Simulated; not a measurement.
# I5Ga2, a composed functional: a self-consistent calculation at fixed positions

Program: an electronic-structure code (development build), plane waves with its own PAW datasets. The cell is a crystal's, with a point defect. It was generated, and needn't be a real material.

## Input

Lengths are in Å, energies in eV and positions fractional. Keys for the starting density, mixing and convergence are left out.

```yaml
crystal:
  lattice:
    - [7.211747, 0.006331, 0.00484]
    - [-3.600391, 6.257143, -0.01157]
    - [-3.599045, 2.072688, 7.442625]
  atoms:
    - { symbol: I, position: [0.771785, 0.918469, 0.253881] }
    - { symbol: I, position: [0.095487, 0.567742, 0.252321] }
    - { symbol: I, position: [0.38768, 0.238416, 0.25867] }
    - { symbol: I, position: [0.236866, 0.08695, 0.724174] }
    - { symbol: I, position: [0.903935, 0.428518, 0.732863] }
    - { symbol: Ga, position: [0.067877, 0.945724, 0.153501] }
    - { symbol: Ga, position: [0.939438, 0.058634, 0.83108] }
kpoints:
  mp_grid: { grid: [3, 3, 3], shift: [0.0, 0.0, 0.0] }
magnetization:
  spin_polarized: false
scf:
  occupations: { method: gaussian, width: 0.1178 }
  lower_state_search: "off"
hamiltonian:
  pseudopotentials: { kind: paw }
  xc: { exchange: rpbe, correlation: lda }
basis:
  ecutwfc: 420
```

## Result

- Free energy: -45563.0343 eV per cell, -6509.0049 eV per atom (its zero depends on the PAW datasets)
- Energy extrapolated to zero smearing: -45563.0012 eV per cell
- Valence electrons: 111
- k-points at the start of the run: 14
- Spin: not polarised

Electrons near each atom are the smooth valence density's integral over a sphere (radii in Å: I 1.40, Ga 1.40). The spheres may overlap, only waves up to 11 Å⁻¹ are summed, and the values aren't ionic charges.

| Atom | Electrons |
|---|---|
| I 1 | 15.14 |
| I 2 | 15.11 |
| I 3 | 15.18 |
| I 4 | 15.10 |
| I 5 | 15.10 |
| Ga 6 | 12.29 |
| Ga 7 | 11.94 |

Long-wave Fourier components of the smooth valence density, as its integral over the cell times exp(-iG·r), in electrons:

| h k l | d, Å | Re | Im |
|---|---|---|---|
| 0 0 1 | 7.448 | 7.13 | -15.2 |
| 0 1 0 | 6.033 | 21.3 | -15.7 |
| 1 0 0 | 6.022 | 37.5 | -10.1 |
| 1 -1 -1 | 6.010 | 5.51 | 10.2 |
| 1 0 -1 | 5.458 | 14.4 | -9.52 |
| 1 -1 0 | 5.457 | 13.6 | -11.6 |
| 0 1 1 | 5.455 | 29.3 | 1.67 |
| 0 1 -1 | 4.174 | -7.36 | 3.05 |
| 1 0 1 | 4.165 | 4.87 | 10.5 |
| 1 -1 -2 | 4.158 | 11.8 | 7.79 |
| 0 0 2 | 3.724 | -67.0 | -4.99 |
| 1 -1 1 | 3.639 | 8.91 | -5.36 |
| 1 0 -2 | 3.636 | -11.9 | 10.3 |
| 0 1 2 | 3.632 | -3.67 | 11.1 |

This state isn't known to be the ground state.
